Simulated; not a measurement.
# I8, a composed functional: a self-consistent calculation at fixed positions

Program: an electronic-structure code (development build), plane waves with its own PAW datasets. The cell is strained, with displaced atoms. It was generated, and needn't be a real material.

## Input

Lengths are in Å, energies in eV and positions fractional. Keys for the starting density, mixing and convergence are left out.

```yaml
crystal:
  lattice:
    - [3.818475, 7.014854, 0.006329]
    - [3.740199, -2.298806, 0.00017]
    - [-0.004609, -0.006281, -10.248535]
  atoms:
    - { symbol: I, position: [0.116749, 0.932273, 0.885637] }
    - { symbol: I, position: [0.581306, 0.432627, 0.885035] }
    - { symbol: I, position: [0.146311, 0.876043, 0.383891] }
    - { symbol: I, position: [0.721514, 0.341856, 0.38091] }
    - { symbol: I, position: [0.432341, 0.574373, 0.103932] }
    - { symbol: I, position: [0.893148, 0.02483, 0.122624] }
    - { symbol: I, position: [0.351433, 0.641683, 0.600992] }
    - { symbol: I, position: [0.853978, 0.191032, 0.609097] }
kpoints:
  mp_grid: { grid: [3, 4, 2], shift: [0.5, 0.5, 0.5] }
magnetization:
  spin_polarized: false
scf:
  occupations: { method: fermi_dirac }
  lower_state_search: "off"
hamiltonian:
  pseudopotentials: { kind: paw }
  xc: { exchange: rpbe, correlation: vwn5 }
basis:
  ecutwfc: 420
```

## Result

- Free energy: -60666.7862 eV per cell, -7583.3483 eV per atom (its zero depends on the PAW datasets)
- Energy extrapolated to zero smearing: -60666.7749 eV per cell
- Valence electrons: 136
- k-points at the start of the run: 12
- Spin: not polarised

Electrons near each atom are the smooth valence density's integral over a sphere (radii in Å: I 1.40). The spheres may overlap, only waves up to 11 Å⁻¹ are summed, and the values aren't ionic charges.

| Atom | Electrons |
|---|---|
| I 1 | 14.98 |
| I 2 | 15.06 |
| I 3 | 15.00 |
| I 4 | 15.05 |
| I 5 | 15.07 |
| I 6 | 14.97 |
| I 7 | 14.99 |
| I 8 | 15.05 |

Long-wave Fourier components of the smooth valence density, as its integral over the cell times exp(-iG·r), in electrons:

| h k l | d, Å | Re | Im |
|---|---|---|---|
| 0 0 1 | 10.248 | -0.69 | -1.68 |
| 1 0 0 | 7.976 | 2.92 | 3.12 |
| 1 0 -1 | 6.299 | -14.5 | 3.23 |
| 1 0 1 | 6.290 | -2.26 | -6.54 |
| 0 0 2 | 5.124 | 17.2 | 1.04 |
| 0 1 0 | 4.384 | -0.07 | 0.15 |
| 1 0 -2 | 4.314 | -5.88 | -7.49 |
| 1 0 2 | 4.308 | -0.06 | 2.02 |
| 0 1 -1 | 4.031 | -1.14 | 10.3 |
| 0 1 1 | 4.030 | 3.51 | 0.47 |
| 2 0 0 | 3.988 | -2.94 | 5.93 |
| 1 -1 0 | 3.930 | 8.18 | -0.77 |
| 1 1 0 | 3.759 | 90.8 | -8.31 |
| 2 0 -1 | 3.718 | 25.6 | -11.4 |

This state isn't known to be the ground state.
